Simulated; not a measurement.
# Cl2N2Zr2, PBE: a self-consistent calculation at fixed positions

Program: an electronic-structure code (development build), plane waves with its own PAW datasets. The cell is disordered. It was generated, and needn't be a real material.

## Input

Lengths are in Å, energies in eV and positions fractional. Keys for the starting density, mixing and convergence are left out.

```yaml
crystal:
  lattice:
    - [5.555534, -0.535558, 0.258585]
    - [0.400547, 4.718319, 0.483497]
    - [-0.049874, -0.41629, 4.446452]
  atoms:
    - { symbol: Cl, position: [0.066783, 0.750896, 0.441446] }
    - { symbol: Cl, position: [0.698176, 0.166284, 0.518406] }
    - { symbol: "N", position: [0.403171, 0.497574, 0.494068] }
    - { symbol: "N", position: [0.080976, 0.285053, 0.443016] }
    - { symbol: Zr, position: [0.284794, 0.055268, 0.926945] }
    - { symbol: Zr, position: [0.718597, 0.562582, 0.014642] }
kpoints:
  mp_grid: { grid: [3, 4, 4], shift: [0.5, 0.0, 0.0] }
magnetization:
  spin_polarized: false
scf:
  occupations: { method: fermi_dirac }
  lower_state_search: "off"
hamiltonian:
  pseudopotentials: { kind: paw }
  xc: pbe
basis:
  ecutwfc: 420
```

## Result

- Free energy: -11287.8034 eV per cell, -1881.3006 eV per atom (its zero depends on the PAW datasets)
- Energy extrapolated to zero smearing: -11287.7020 eV per cell
- Valence electrons: 48
- k-points at the start of the run: 26
- Spin: not polarised

Electrons near each atom are the smooth valence density's integral over a sphere (radii in Å: Cl 1.28, N 1.02, Zr 1.40). The spheres may overlap, only waves up to 11 Å⁻¹ are summed, and the values aren't ionic charges.

| Atom | Electrons |
|---|---|
| Cl 1 | 6.20 |
| Cl 2 | 6.19 |
| N 3 | 4.37 |
| N 4 | 4.41 |
| Zr 5 | 9.66 |
| Zr 6 | 9.69 |

Long-wave Fourier components of the smooth valence density, as the integral over the cell of the density times exp(-iG·r), in electrons:

| h k l | d, Å | Re | Im |
|---|---|---|---|
| 1 0 0 | 5.582 | -0.38 | -1.64 |
| 0 1 0 | 4.760 | -2.37 | -3.22 |
| 0 0 1 | 4.462 | -2.10 | 0.03 |
| 1 -1 0 | 3.634 | 3.16 | -9.98 |
| 1 1 0 | 3.609 | 0.10 | -6.33 |
| 1 0 1 | 3.562 | -3.22 | -0.94 |
| 1 0 -1 | 3.413 | -6.66 | 5.18 |
| 0 1 1 | 3.268 | 3.55 | 7.36 |
| 0 1 -1 | 3.242 | 0.01 | -0.34 |
| 1 1 1 | 2.855 | -6.06 | -15.1 |
| 1 -1 1 | 2.849 | 6.42 | -12.2 |
| 2 0 0 | 2.791 | -7.19 | -3.81 |
| 1 -1 -1 | 2.787 | 2.41 | -11.3 |
| 1 1 -1 | 2.760 | -8.74 | -12.9 |

This state isn't known to be the ground state.
